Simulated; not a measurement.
# Ru3Nb, PBE: a self-consistent calculation at fixed positions

Program: an electronic-structure code (development build), plane waves with its own PAW datasets. The cell is a crystal's, with a point defect. It was generated, and needn't be a real material.

## Input

Lengths are in Å, energies in eV and positions fractional. Keys for the starting density, mixing and convergence are left out.

```yaml
crystal:
  lattice:
    - [3.907685, -0.014442, -0.014321]
    - [-0.014442, 3.88249, 0.065361]
    - [-0.014321, 0.065361, 3.888106]
  atoms:
    - { symbol: Ru, position: [0.984958, 0.98783, 0.032235] }
    - { symbol: Ru, position: [0.011612, 0.513347, 0.501991] }
    - { symbol: Nb, position: [0.49735, 0.007964, 0.49595] }
    - { symbol: Ru, position: [0.500508, 0.500033, 0.995415] }
kpoints:
  mp_grid: { grid: [5, 5, 5], shift: [0.0, 0.0, 0.5] }
magnetization:
  spin_polarized: false
scf:
  occupations: { method: fermi_dirac }
  lower_state_search: "off"
hamiltonian:
  pseudopotentials: { kind: paw }
  xc: pbe
basis:
  ecutwfc: 420
```

## Result

- Free energy: -22188.7748 eV per cell, -5547.1937 eV per atom (its zero depends on the PAW datasets)
- Energy extrapolated to zero smearing: -22188.6984 eV per cell
- Valence electrons: 61
- k-points at the start of the run: 63
- Spin: not polarised

Electrons near each atom are the smooth valence density's integral over a sphere (radii in Å: Ru 1.40, Nb 1.40). The spheres may overlap, only waves up to 11 Å⁻¹ are summed, and the values aren't ionic charges.

| Atom | Electrons |
|---|---|
| Ru 1 | 15.38 |
| Ru 2 | 15.37 |
| Nb 3 | 11.58 |
| Ru 4 | 15.35 |

Long-wave Fourier components of the smooth valence density, as its integral over the cell times exp(-iG·r), in electrons:

| h k l | d, Å | Re | Im |
|---|---|---|---|
| 1 0 0 | 3.908 | 2.99 | 0.14 |
| 0 0 1 | 3.886 | 2.84 | -2.11 |
| 0 1 0 | 3.881 | -3.08 | 1.45 |
| 0 1 1 | 2.793 | 2.68 | -2.13 |
| 1 0 -1 | 2.765 | -3.15 | 3.40 |
| 1 -1 0 | 2.764 | 2.79 | -0.37 |
| 1 0 1 | 2.746 | -2.79 | -0.16 |
| 1 1 0 | 2.744 | 2.75 | 3.08 |
| 0 1 -1 | 2.701 | 2.40 | 2.50 |
| 1 -1 -1 | 2.284 | 25.6 | 1.67 |
| 1 1 1 | 2.261 | 25.3 | -1.25 |
| 1 -1 1 | 2.222 | 24.6 | -0.67 |
| 1 1 -1 | 2.222 | 24.2 | 1.01 |
| 2 0 0 | 1.954 | 19.9 | 0.31 |

This state isn't known to be the ground state.
